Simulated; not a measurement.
# Hg2GeAgSe4, PBE: a self-consistent calculation at fixed positions

Program: an electronic-structure code (development build), plane waves with its own PAW datasets. The cell is a known structure type with other elements put in, at an estimated volume. It was generated, and needn't be a real material.

## Input

Lengths are in Å, energies in eV and positions fractional. Keys for the starting density, mixing and convergence are left out.

```yaml
crystal:
  lattice:
    - [0.0, 5.909017, 0.0]
    - [5.909017, 0.0, 0.0]
    - [2.954509, 2.954509, -5.816766]
  atoms:
    - { symbol: Hg, position: [0.25, 0.75, 0.5] }
    - { symbol: Hg, position: [0.75, 0.25, 0.5] }
    - { symbol: Ge, position: [0.5, 0.5, 0.0] }
    - { symbol: Ag, position: [0.0, 0.0, 0.0] }
    - { symbol: Se, position: [0.3794, 0.3794, 0.7526] }
    - { symbol: Se, position: [0.6206, 0.132, 0.2474] }
    - { symbol: Se, position: [0.868, 0.868, 0.7526] }
    - { symbol: Se, position: [0.132, 0.6206, 0.2474] }
kpoints:
  mp_grid: { grid: [4, 4, 3], shift: [0.5, 0.5, 0.0] }
magnetization:
  spin_polarized: false
scf:
  occupations: { method: cold, width: 0.0202 }
  lower_state_search: "off"
hamiltonian:
  pseudopotentials: { kind: paw }
  xc: pbe
basis:
  ecutwfc: 420
```

## Result

- Free energy: -61389.2696 eV per cell, -7673.6587 eV per atom (its zero depends on the PAW datasets)
- Energy extrapolated to zero smearing: -61389.2696 eV per cell
- Valence electrons: 137
- k-points at the start of the run: 16
- Spin: not polarised

Electrons near each atom are the smooth valence density's integral over a sphere (radii in Å: Hg 1.40, Ge 1.40, Ag 1.40, Se 1.40). The spheres may overlap, only waves up to 11 Å⁻¹ are summed, and the values aren't ionic charges.

| Atom | Electrons |
|---|---|
| Hg 1 | 18.77 |
| Hg 2 | 18.77 |
| Ge 3 | 12.90 |
| Ag 4 | 18.19 |
| Se 5 | 15.15 |
| Se 6 | 15.15 |
| Se 7 | 15.15 |
| Se 8 | 15.15 |

Long-wave Fourier components of the smooth valence density, as its integral over the cell times exp(-iG·r), in electrons:

| h k l | d, Å | Re | Im |
|---|---|---|---|
| 0 0 1 | 5.817 | -4.63 | 0.00 |
| 0 1 0 | 5.268 | 3.01 | 0.00 |
| 0 1 1 | 5.268 | 3.01 | 0.00 |
| 1 0 0 | 5.268 | 3.01 | 0.00 |
| 1 0 1 | 5.268 | 3.01 | 0.00 |
| 1 1 1 | 4.178 | -4.36 | 0.00 |
| 1 -1 0 | 4.178 | -4.36 | 0.00 |
| 1 1 0 | 3.393 | 51.3 | 46.7 |
| 1 1 2 | 3.393 | 51.3 | -46.7 |
| 1 -1 1 | 3.393 | 51.3 | 46.7 |
| 1 -1 -1 | 3.393 | 51.3 | -46.7 |
| 0 1 2 | 3.242 | 4.52 | 0.00 |
| 1 0 2 | 3.242 | 4.52 | 0.00 |
| 0 1 -1 | 3.242 | 4.52 | 0.00 |

This state isn't known to be the ground state.
